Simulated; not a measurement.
# Ir3Hf, r2SCAN: a self-consistent calculation at fixed positions

Program: an electronic-structure code (development build), plane waves with its own PAW datasets. The cell is strained, with displaced atoms. It was generated, and needn't be a real material.

## Input

Lengths are in Å, energies in eV and positions fractional. Keys for the starting density, mixing and convergence are left out.

```yaml
crystal:
  lattice:
    - [3.757705, 0.011327, 0.017344]
    - [0.011327, 3.777758, 0.003353]
    - [0.017344, 0.003353, 3.848098]
  atoms:
    - { symbol: Ir, position: [0.046165, 0.496719, 0.430958] }
    - { symbol: Ir, position: [0.507884, 0.974123, 0.428507] }
    - { symbol: Ir, position: [0.552676, 0.438442, 0.897535] }
    - { symbol: Hf, position: [0.059202, 0.004482, 0.890099] }
kpoints:
  mp_grid: { grid: [5, 5, 5], shift: [0.5, 0.5, 0.0] }
magnetization:
  spin_polarized: false
scf:
  occupations: { method: fermi_dirac, width: 0.0197 }
  lower_state_search: "off"
hamiltonian:
  pseudopotentials: { kind: paw }
  xc: r2scan
basis:
  ecutwfc: 500
```

## Result

- Free energy: -51580.5597 eV per cell, -12895.1399 eV per atom (its zero depends on the PAW datasets)
- Energy extrapolated to zero smearing: -51580.5579 eV per cell
- Valence electrons: 77
- k-points at the start of the run: 63
- Spin: not polarised

Electrons near each atom are the smooth valence density's integral over a sphere (radii in Å: Ir 1.40, Hf 1.40). The spheres may overlap, only waves up to 11 Å⁻¹ are summed, and the values aren't ionic charges.

| Atom | Electrons |
|---|---|
| Ir 1 | 16.60 |
| Ir 2 | 16.64 |
| Ir 3 | 16.63 |
| Hf 4 | 24.92 |

Long-wave Fourier components of the smooth valence density, as its integral over the cell times exp(-iG·r), in electrons:

| h k l | d, Å | Re | Im |
|---|---|---|---|
| 0 0 1 | 3.848 | 3.22 | 9.75 |
| 0 1 0 | 3.778 | 8.62 | -3.43 |
| 1 0 0 | 3.757 | 6.70 | -6.19 |
| 1 0 1 | 2.701 | 6.27 | 4.54 |
| 0 1 1 | 2.698 | 8.91 | 1.08 |
| 0 1 -1 | 2.693 | 3.14 | -9.50 |
| 1 0 -1 | 2.676 | 3.99 | -5.13 |
| 1 1 0 | 2.672 | 6.33 | -4.44 |
| 1 -1 0 | 2.656 | 4.73 | -6.66 |
| 1 1 1 | 2.203 | 30.4 | 12.9 |
| 1 -1 1 | 2.191 | 32.3 | 6.44 |
| 1 1 -1 | 2.187 | 23.0 | -22.0 |
| 1 -1 -1 | 2.181 | 18.2 | -26.4 |
| 0 0 2 | 1.924 | 10.3 | 24.6 |

This state isn't known to be the ground state.
